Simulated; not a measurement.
# Rb2Br6Mo, BLYP: a self-consistent calculation at fixed positions

Program: an electronic-structure code (development build), plane waves with its own PAW datasets. The cell is a known structure type with other elements put in, at an estimated volume. It was generated, and needn't be a real material.

## Input

Lengths are in Å, energies in eV and positions fractional. Keys for the starting density, mixing and convergence are left out.

```yaml
crystal:
  lattice:
    - [0.0, 5.228106, 5.228106]
    - [5.228106, 0.0, 5.228106]
    - [5.228106, 5.228106, 0.0]
  atoms:
    - { symbol: Rb, position: [0.25, 0.25, 0.25] }
    - { symbol: Rb, position: [0.75, 0.75, 0.75] }
    - { symbol: Br, position: [0.75979, 0.24021, 0.24021] }
    - { symbol: Br, position: [0.24021, 0.75979, 0.24021] }
    - { symbol: Br, position: [0.24021, 0.75979, 0.75979] }
    - { symbol: Br, position: [0.75979, 0.24021, 0.75979] }
    - { symbol: Br, position: [0.24021, 0.24021, 0.75979] }
    - { symbol: Br, position: [0.75979, 0.75979, 0.24021] }
    - { symbol: Mo, position: [0.0, 0.0, 0.0] }
kpoints:
  mp_grid: { grid: [3, 3, 3], shift: [0.0, 0.0, 0.0] }
magnetization:
  spin_polarized: false
scf:
  occupations: { method: fermi_dirac }
  lower_state_search: "off"
hamiltonian:
  pseudopotentials: { kind: paw }
  xc: blyp
basis:
  ecutwfc: 420
```

## Result

- Free energy: -28307.1533 eV per cell, -3145.2393 eV per atom (its zero depends on the PAW datasets)
- Energy extrapolated to zero smearing: -28307.0109 eV per cell
- Valence electrons: 74
- k-points at the start of the run: 4
- Spin: not polarised

Electrons near each atom are the smooth valence density's integral over a sphere (radii in Å: Rb 1.40, Br 1.40, Mo 1.40). The spheres may overlap, only waves up to 11 Å⁻¹ are summed, and the values aren't ionic charges.

| Atom | Electrons |
|---|---|
| Rb 1 | 7.44 |
| Rb 2 | 7.44 |
| Br 3 | 6.13 |
| Br 4 | 6.13 |
| Br 5 | 6.13 |
| Br 6 | 6.13 |
| Br 7 | 6.13 |
| Br 8 | 6.13 |
| Mo 9 | 12.57 |

Long-wave Fourier components of the smooth valence density, as its integral over the cell times exp(-iG·r), in electrons:

| h k l | d, Å | Re | Im |
|---|---|---|---|
| 0 0 1 | 6.037 | 13.8 | 0.00 |
| 0 1 0 | 6.037 | 13.8 | 0.00 |
| 1 0 0 | 6.037 | 13.8 | 0.00 |
| 1 1 1 | 6.037 | 13.8 | 0.00 |
| 0 1 1 | 5.228 | 8.48 | 0.00 |
| 1 0 1 | 5.228 | 8.48 | 0.00 |
| 1 1 0 | 5.228 | 8.48 | 0.00 |
| 0 1 -1 | 3.697 | 11.7 | 0.00 |
| 1 0 -1 | 3.697 | 11.7 | 0.00 |
| 1 1 2 | 3.697 | 11.7 | 0.00 |
| 1 2 1 | 3.697 | 11.7 | 0.00 |
| 1 -1 0 | 3.697 | 11.7 | 0.00 |
| 2 1 1 | 3.697 | 11.7 | 0.00 |
| 0 1 2 | 3.153 | 7.61 | 0.00 |

This state isn't known to be the ground state.
